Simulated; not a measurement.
# S4C4Pb2N4, r2SCAN: a self-consistent calculation at fixed positions

Program: an electronic-structure code (development build), plane waves with its own PAW datasets. The cell is strained, with displaced atoms. It was generated, and needn't be a real material.

## Input

Lengths are in Å, energies in eV and positions fractional. Keys for the starting density, mixing and convergence are left out.

```yaml
crystal:
  lattice:
    - [5.014951, 3.320026, 0.074896]
    - [5.021525, -3.329731, 0.059637]
    - [0.239716, -0.019571, -8.461538]
  atoms:
    - { symbol: S, position: [0.231614, 0.378618, 0.812864] }
    - { symbol: S, position: [0.665288, 0.78433, 0.675939] }
    - { symbol: S, position: [0.766871, 0.637546, 0.171356] }
    - { symbol: S, position: [0.352186, 0.230849, 0.328134] }
    - { symbol: C, position: [0.506591, 0.262937, 0.894827] }
    - { symbol: C, position: [0.718765, 0.500843, 0.623438] }
    - { symbol: C, position: [0.51256, 0.726892, 0.092942] }
    - { symbol: C, position: [0.258122, 0.529056, 0.389466] }
    - { symbol: Pb, position: [0.108902, 0.872185, 0.743072] }
    - { symbol: Pb, position: [0.886035, 0.098325, 0.25428] }
    - { symbol: "N", position: [0.703022, 0.165626, 0.977286] }
    - { symbol: "N", position: [0.848508, 0.282399, 0.554871] }
    - { symbol: "N", position: [0.280699, 0.832147, 0.058148] }
    - { symbol: "N", position: [0.191385, 0.713904, 0.436485] }
kpoints:
  mp_grid: { grid: [3, 3, 2], shift: [0.5, 0.0, 0.0] }
magnetization:
  spin_polarized: false
scf:
  occupations: { method: gaussian, width: 0.2905 }
  lower_state_search: "off"
hamiltonian:
  pseudopotentials: { kind: paw }
  xc: r2scan
basis:
  ecutwfc: 500
```

## Result

- Free energy: -30006.1635 eV per cell, -2143.2974 eV per atom (its zero depends on the PAW datasets)
- Energy extrapolated to zero smearing: -30006.1635 eV per cell
- Valence electrons: 88
- k-points at the start of the run: 10
- Spin: not polarised

Electrons near each atom are the smooth valence density's integral over a sphere (radii in Å: S 1.32, C 1.06, Pb 1.40, N 1.02). The spheres may overlap, only waves up to 11 Å⁻¹ are summed, and the values aren't ionic charges.

| Atom | Electrons |
|---|---|
| S 1 | 5.56 |
| S 2 | 5.54 |
| S 3 | 5.77 |
| S 4 | 5.45 |
| C 5 | 4.32 |
| C 6 | 4.11 |
| C 7 | 4.45 |
| C 8 | 4.95 |
| Pb 9 | 11.72 |
| Pb 10 | 11.71 |
| N 11 | 5.02 |
| N 12 | 4.85 |
| N 13 | 4.97 |
| N 14 | 5.49 |

Long-wave Fourier components of the smooth valence density, as the integral over the cell of the density times exp(-iG·r), in electrons:

| h k l | d, Å | Re | Im |
|---|---|---|---|
| 0 0 1 | 8.464 | -0.37 | -0.60 |
| 0 1 0 | 5.548 | 7.24 | 2.33 |
| 1 0 0 | 5.539 | 7.48 | 0.12 |
| 1 1 0 | 5.018 | 20.8 | 3.00 |
| 0 1 1 | 4.666 | -0.42 | -1.73 |
| 1 0 1 | 4.644 | -2.36 | 1.94 |
| 1 0 -1 | 4.625 | -13.8 | 1.00 |
| 0 1 -1 | 4.615 | 12.4 | 1.80 |
| 1 1 1 | 4.345 | -1.33 | -0.99 |
| 1 1 -1 | 4.288 | 0.00 | 1.71 |
| 0 0 2 | 4.232 | -13.0 | -1.87 |
| 0 1 2 | 3.385 | 2.46 | -2.35 |
| 1 0 2 | 3.370 | 2.36 | -0.19 |
| 1 0 -2 | 3.356 | -25.4 | 0.81 |

This state isn't known to be the ground state.
